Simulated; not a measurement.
# Pd4As4Se4P, a composed functional: a self-consistent calculation at fixed positions

Program: an electronic-structure code (development build), plane waves with its own PAW datasets. The cell is a crystal's, with a point defect. It was generated, and needn't be a real material.

## Input

Lengths are in Å, energies in eV and positions fractional. Keys for the starting density, mixing and convergence are left out.

```yaml
crystal:
  lattice:
    - [6.305123, -0.017117, 0.078509]
    - [-0.017117, 6.312391, 0.098585]
    - [0.078509, 0.098585, 6.376319]
  atoms:
    - { symbol: Pd, position: [0.020905, 0.003627, 0.009912] }
    - { symbol: Pd, position: [0.513306, 0.983309, 0.485608] }
    - { symbol: Pd, position: [0.460956, 0.498532, 0.983039] }
    - { symbol: Pd, position: [0.036324, 0.479051, 0.468887] }
    - { symbol: As, position: [0.580842, 0.574629, 0.629982] }
    - { symbol: As, position: [0.854528, 0.415485, 0.105737] }
    - { symbol: As, position: [0.131444, 0.867904, 0.402257] }
    - { symbol: As, position: [0.376449, 0.129593, 0.917733] }
    - { symbol: Se, position: [0.385063, 0.389008, 0.328583] }
    - { symbol: Se, position: [0.112469, 0.582177, 0.853161] }
    - { symbol: Se, position: [0.897244, 0.132781, 0.581988] }
    - { symbol: Se, position: [0.649327, 0.882113, 0.100029] }
    - { symbol: P, position: [0.807949, 0.675079, 0.933855] }
kpoints:
  mp_grid: { grid: [3, 3, 3], shift: [0.5, 0.5, 0.5] }
magnetization:
  spin_polarized: false
scf:
  occupations: { method: fermi_dirac }
  lower_state_search: "off"
hamiltonian:
  pseudopotentials: { kind: paw }
  xc: { exchange: { rpbe: 0.72, rpw86: 0.28 }, correlation: pbe }
basis:
  ecutwfc: 420
```

## Result

- Free energy: -70130.6459 eV per cell, -5394.6651 eV per atom (its zero depends on the PAW datasets)
- Energy extrapolated to zero smearing: -70130.5478 eV per cell
- Valence electrons: 201
- k-points at the start of the run: 14
- Spin: not polarised

Electrons near each atom are the smooth valence density's integral over a sphere (radii in Å: Pd 1.40, As 1.40, Se 1.40, P 1.39). The spheres may overlap, only waves up to 11 Å⁻¹ are summed, and the values aren't ionic charges.

| Atom | Electrons |
|---|---|
| Pd 1 | 17.34 |
| Pd 2 | 17.14 |
| Pd 3 | 17.77 |
| Pd 4 | 17.43 |
| As 5 | 14.00 |
| As 6 | 14.48 |
| As 7 | 13.91 |
| As 8 | 13.96 |
| Se 9 | 15.18 |
| Se 10 | 15.44 |
| Se 11 | 15.01 |
| Se 12 | 15.49 |
| P 13 | 6.24 |

Long-wave Fourier components of the smooth valence density, as its integral over the cell times exp(-iG·r), in electrons:

| h k l | d, Å | Re | Im |
|---|---|---|---|
| 0 0 1 | 6.372 | 6.79 | -4.49 |
| 0 1 0 | 6.310 | -10.2 | -1.17 |
| 1 0 0 | 6.304 | 0.54 | -5.37 |
| 0 1 1 | 4.555 | -6.04 | -2.85 |
| 1 0 1 | 4.538 | -3.22 | 4.91 |
| 1 -1 0 | 4.473 | 5.73 | 6.94 |
| 1 1 0 | 4.446 | -0.82 | 5.86 |
| 1 0 -1 | 4.427 | -4.52 | 1.83 |
| 0 1 -1 | 4.415 | -1.54 | 7.32 |
| 1 1 1 | 3.716 | 5.99 | 7.86 |
| 1 -1 -1 | 3.669 | 27.2 | -9.95 |
| 1 -1 1 | 3.654 | 22.9 | -10.7 |
| 1 1 -1 | 3.581 | -1.26 | -1.63 |
| 0 0 2 | 3.186 | 59.1 | 7.47 |

This state isn't known to be the ground state.
